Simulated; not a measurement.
# GeS4, BLYP: a self-consistent calculation at fixed positions

Program: an electronic-structure code (development build), plane waves with its own PAW datasets. The system is an isolated atom, molecule or cluster in a periodic box.

## Input

Lengths are in Å, energies in eV and positions fractional. Keys for the starting density, mixing and convergence are left out.

```yaml
crystal:
  lattice:
    - [12.440994, 0.0, 0.0]
    - [0.0, 12.440994, 0.0]
    - [0.0, 0.0, 12.440994]
  atoms:
    - { symbol: Ge, position: [0.5, 0.5, 0.5] }
    - { symbol: S, position: [0.599047651, 0.599047651, 0.599047651] }
    - { symbol: S, position: [0.599047651, 0.400952349, 0.400952349] }
    - { symbol: S, position: [0.400952349, 0.599047651, 0.400952349] }
    - { symbol: S, position: [0.400952349, 0.400952349, 0.599047651] }
  symmetry: { detect: false, time_reversal: true }
kpoints:
  mp_grid: { grid: [1, 1, 1], shift: [0.0, 0.0, 0.0] }
magnetization:
  spin_polarized: false
scf:
  occupations: { method: gaussian, width: 0.0389 }
  lower_state_search: "off"
hamiltonian:
  pseudopotentials: { kind: paw }
  xc: blyp
basis:
  ecutwfc: 420
```

## Result

- Free energy: -7927.5093 eV per cell, -1585.5019 eV per atom (its zero depends on the PAW datasets)
- Energy extrapolated to zero smearing: -7927.4793 eV per cell
- Valence electrons: 38
- k-points at the start of the run: 1
- Spin: not polarised

Electrons near each atom are the smooth valence density's integral over a sphere (radii in Å: Ge 1.40, S 1.32). The spheres may overlap, only waves up to 11 Å⁻¹ are summed, and the values aren't ionic charges.

| Atom | Electrons |
|---|---|
| Ge 1 | 13.81 |
| S 2 | 5.09 |
| S 3 | 5.09 |
| S 4 | 5.09 |
| S 5 | 5.09 |

Long-wave Fourier components of the smooth valence density, as its integral over the cell times exp(-iG·r), in electrons:

| h k l | d, Å | Re | Im |
|---|---|---|---|
| 0 0 1 | 12.441 | -32.1 | 0.00 |
| 0 1 0 | 12.441 | -32.1 | 0.00 |
| 1 0 0 | 12.441 | -32.1 | 0.00 |
| 0 1 1 | 8.797 | 27.5 | 0.00 |
| 0 1 -1 | 8.797 | 27.5 | 0.00 |
| 1 0 1 | 8.797 | 27.5 | 0.00 |
| 1 0 -1 | 8.797 | 27.5 | 0.00 |
| 1 1 0 | 8.797 | 27.5 | 0.00 |
| 1 -1 0 | 8.797 | 27.5 | 0.00 |
| 1 1 1 | 7.183 | -23.8 | -4.07 |
| 1 1 -1 | 7.183 | -23.8 | 4.07 |
| 1 -1 1 | 7.183 | -23.8 | 4.07 |
| 1 -1 -1 | 7.183 | -23.8 | -4.07 |
| 0 0 2 | 6.221 | 18.8 | 0.00 |

This state isn't known to be the ground state.
